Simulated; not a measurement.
# CeZn4As3, PBE +U: a self-consistent calculation at fixed positions

Program: an electronic-structure code (development build), plane waves with its own PAW datasets. The cell is a known structure type with other elements put in, at an estimated volume. It was generated, and needn't be a real material.

## Input

Lengths are in Å, energies in eV and positions fractional. Keys for the starting density, mixing and convergence are left out.

```yaml
crystal:
  lattice:
    - [4.012979, 0.0, 0.0]
    - [0.0, 4.012979, 0.0]
    - [0.0, 0.0, 9.961739]
  atoms:
    - { symbol: Ce, position: [0.0, 0.0, 0.5] }
    - { symbol: Zn, position: [0.0, 0.5, 0.15912] }
    - { symbol: Zn, position: [0.5, 0.0, 0.15912] }
    - { symbol: Zn, position: [0.0, 0.5, 0.84088] }
    - { symbol: Zn, position: [0.5, 0.0, 0.84088] }
    - { symbol: As, position: [0.5, 0.5, 0.29233] }
    - { symbol: As, position: [0.5, 0.5, 0.70767] }
    - { symbol: As, position: [0.0, 0.0, 0.0] }
kpoints:
  mp_grid: { grid: [5, 5, 2], shift: [0.5, 0.5, 0.5] }
magnetization:
  spin_polarized: false
scf:
  occupations: { method: fermi_dirac }
hamiltonian:
  pseudopotentials: { kind: paw }
  xc: pbe
  hubbard:
    projectors: all-electron-ortho-atomic
    sites: [{ species: As, l: p, u_eff: 7.5 }]
basis:
  ecutwfc: 420
```

## Result

- Free energy: -34409.6278 eV per cell, -4301.2035 eV per atom (its zero depends on the PAW datasets)
- Energy extrapolated to zero smearing: -34409.3970 eV per cell
- Valence electrons: 105
- k-points at the start of the run: 6
- Spin: not polarised

Electrons near each atom are the smooth valence density's integral over a sphere (radii in Å: Ce 1.40, Zn 1.40, As 1.40). The spheres may overlap, only waves up to 11 Å⁻¹ are summed, and the values aren't ionic charges.

| Atom | Electrons |
|---|---|
| Ce 1 | 9.17 |
| Zn 2 | 11.37 |
| Zn 3 | 11.37 |
| Zn 4 | 11.37 |
| Zn 5 | 11.37 |
| As 6 | 14.44 |
| As 7 | 14.44 |
| As 8 | 14.61 |

Eigenvalues of the Hubbard occupation matrices (for one spin):

- As 6 4p: 0.79 0.79 0.80
- As 7 4p: 0.79 0.79 0.80
- As 8 4p: 0.84 0.85 0.85

Long-wave Fourier components of the smooth valence density, as its integral over the cell times exp(-iG·r), in electrons:

| h k l | d, Å | Re | Im |
|---|---|---|---|
| 0 0 1 | 9.962 | 20.9 | 0.00 |
| 0 0 2 | 4.981 | -18.3 | 0.00 |
| 0 1 0 | 4.013 | -5.36 | 0.00 |
| 1 0 0 | 4.013 | -5.36 | 0.00 |
| 0 1 1 | 3.722 | 11.5 | 0.00 |
| 0 1 -1 | 3.722 | 11.5 | 0.00 |
| 1 0 1 | 3.722 | 11.5 | 0.00 |
| 1 0 -1 | 3.722 | 11.5 | 0.00 |
| 0 0 3 | 3.321 | -14.1 | 0.00 |
| 0 1 2 | 3.125 | 33.4 | 0.00 |
| 0 1 -2 | 3.125 | 33.4 | 0.00 |
| 1 0 2 | 3.125 | 33.4 | 0.00 |
| 1 0 -2 | 3.125 | 33.4 | 0.00 |
| 1 1 0 | 2.838 | 0.85 | 0.00 |

This state isn't known to be the ground state.
